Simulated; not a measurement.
# B18Zr9Ni12, a composed functional: a self-consistent calculation at fixed positions

Program: an electronic-structure code (development build), plane waves with its own PAW datasets. The cell is a slab in vacuum. It was generated, and needn't be a real material.

## Input

Lengths are in Å, energies in eV and positions fractional. Keys for the starting density, mixing and convergence are left out.

```yaml
crystal:
  lattice:
    - [3.22469, 0.0, 0.0]
    - [1.69932, 12.281512, 0.0]
    - [0.0, 0.0, 26.47421789]
  atoms:
    - { symbol: B, position: [0.853282, 0.311741, 0.41584517] }
    - { symbol: B, position: [0.795668, 0.360076, 0.53458668] }
    - { symbol: B, position: [0.796411, 0.385219, 0.6628064] }
    - { symbol: B, position: [0.143961, 0.709912, 0.32777107] }
    - { symbol: B, position: [0.162322, 0.745319, 0.44899066] }
    - { symbol: B, position: [0.108079, 0.785037, 0.57215093] }
    - { symbol: Zr, position: [0.980084, 0.025106, 0.43374612] }
    - { symbol: Zr, position: [0.963445, 0.059846, 0.55948534] }
    - { symbol: Zr, position: [0.961128, 0.090665, 0.67893291] }
    - { symbol: B, position: [0.21051, 0.527761, 0.40597963] }
    - { symbol: B, position: [0.235251, 0.554416, 0.52451537] }
    - { symbol: B, position: [0.200829, 0.58775, 0.64569865] }
    - { symbol: B, position: [0.713732, 0.522011, 0.34215784] }
    - { symbol: B, position: [0.76649, 0.53467, 0.46507441] }
    - { symbol: B, position: [0.697951, 0.578388, 0.58051315] }
    - { symbol: B, position: [0.435872, 0.095904, 0.36790459] }
    - { symbol: B, position: [0.45911, 0.121385, 0.48889582] }
    - { symbol: B, position: [0.433947, 0.16641, 0.61436794] }
    - { symbol: B, position: [0.5384, 0.942465, 0.37882398] }
    - { symbol: B, position: [0.504395, 0.972411, 0.49775593] }
    - { symbol: B, position: [0.526624, 0.996691, 0.62016171] }
    - { symbol: Ni, position: [0.06669, 0.841019, 0.38366234] }
    - { symbol: Ni, position: [0.089019, 0.873545, 0.50227313] }
    - { symbol: Ni, position: [0.048199, 0.901921, 0.6267156] }
    - { symbol: Ni, position: [0.597786, 0.812553, 0.32106709] }
    - { symbol: Ni, position: [0.576606, 0.856198, 0.4404138] }
    - { symbol: Ni, position: [0.572195, 0.890686, 0.56839547] }
    - { symbol: Ni, position: [0.893504, 0.192802, 0.36130874] }
    - { symbol: Ni, position: [0.903455, 0.226271, 0.48512746] }
    - { symbol: Ni, position: [0.87368, 0.258119, 0.60481711] }
    - { symbol: Ni, position: [0.385393, 0.207247, 0.4247093] }
    - { symbol: Ni, position: [0.37336, 0.252278, 0.54573201] }
    - { symbol: Ni, position: [0.371466, 0.275341, 0.66616485] }
    - { symbol: Zr, position: [0.311009, 0.35667, 0.35087512] }
    - { symbol: Zr, position: [0.303217, 0.381198, 0.47217137] }
    - { symbol: Zr, position: [0.287526, 0.416898, 0.59385092] }
    - { symbol: Zr, position: [0.662838, 0.672455, 0.39747054] }
    - { symbol: Zr, position: [0.648861, 0.716926, 0.51134626] }
    - { symbol: Zr, position: [0.617556, 0.737167, 0.63442099] }
kpoints:
  mp_grid: { grid: [6, 2, 1], shift: [0.5, 0.5, 0.0] }
magnetization:
  spin_polarized: false
scf:
  occupations: { method: methfessel_paxton, width: 0.0662 }
  lower_state_search: "off"
hamiltonian:
  pseudopotentials: { kind: paw }
  xc: { exchange: rpw86, correlation: lyp }
efield:
  axis: 3
  dipole_correction: true
basis:
  ecutwfc: 420
```

## Result

- Free energy: -111233.9155 eV per cell, -2852.1517 eV per atom (its zero depends on the PAW datasets)
- Energy extrapolated to zero smearing: -111233.9157 eV per cell
- Valence electrons: 378
- k-points at the start of the run: 6
- Spin: not polarised

Electrons near each atom are the smooth valence density's integral over a sphere (radii in Å: B 1.15, Zr 1.40, Ni 1.38). The spheres may overlap, only waves up to 11 Å⁻¹ are summed, and the values aren't ionic charges.

| Atom | Electrons |
|---|---|
| B 1 | 3.24 |
| B 2 | 3.20 |
| B 3 | 2.62 |
| B 4 | 2.64 |
| B 5 | 3.31 |
| B 6 | 3.20 |
| Zr 7 | 10.60 |
| Zr 8 | 10.50 |
| Zr 9 | 10.12 |
| B 10 | 2.71 |
| B 11 | 2.62 |
| B 12 | 2.44 |
| B 13 | 2.42 |
| B 14 | 2.68 |
| B 15 | 2.65 |
| B 16 | 2.95 |
| B 17 | 3.27 |
| B 18 | 3.34 |
| B 19 | 3.18 |
| B 20 | 3.35 |
| B 21 | 3.33 |
| Ni 22 | 18.77 |
| Ni 23 | 18.87 |
| Ni 24 | 18.63 |
| Ni 25 | 17.84 |
| Ni 26 | 19.08 |
| Ni 27 | 19.01 |
| Ni 28 | 18.30 |
| Ni 29 | 18.84 |
| Ni 30 | 18.87 |
| Ni 31 | 18.90 |
| Ni 32 | 18.84 |
| Ni 33 | 18.25 |
| Zr 34 | 10.20 |
| Zr 35 | 10.73 |
| Zr 36 | 10.61 |
| Zr 37 | 10.68 |
| Zr 38 | 10.62 |
| Zr 39 | 10.35 |

Long-wave Fourier components of the smooth valence density, as its integral over the cell times exp(-iG·r), in electrons:

| h k l | d, Å | Re | Im |
|---|---|---|---|
| 0 0 1 | 26.474 | -298 | 0.01 |
| 0 0 2 | 13.237 | 119 | 0.25 |
| 0 1 0 | 12.281 | 67.5 | -24.0 |
| 0 1 1 | 11.141 | -27.9 | 19.8 |
| 0 1 -1 | 11.141 | -81.3 | 18.5 |
| 0 1 2 | 9.003 | 0.74 | -7.03 |
| 0 1 -2 | 9.003 | 50.7 | -9.19 |
| 0 0 3 | 8.825 | 30.0 | -0.80 |
| 0 1 3 | 7.167 | 0.16 | -5.46 |
| 0 1 -3 | 7.167 | -0.94 | 2.54 |
| 0 0 4 | 6.619 | -72.4 | 1.90 |
| 0 2 0 | 6.141 | -97.1 | 63.9 |
| 0 2 1 | 5.982 | 72.0 | -38.7 |
| 0 2 -1 | 5.982 | 73.6 | -64.8 |

This state isn't known to be the ground state.
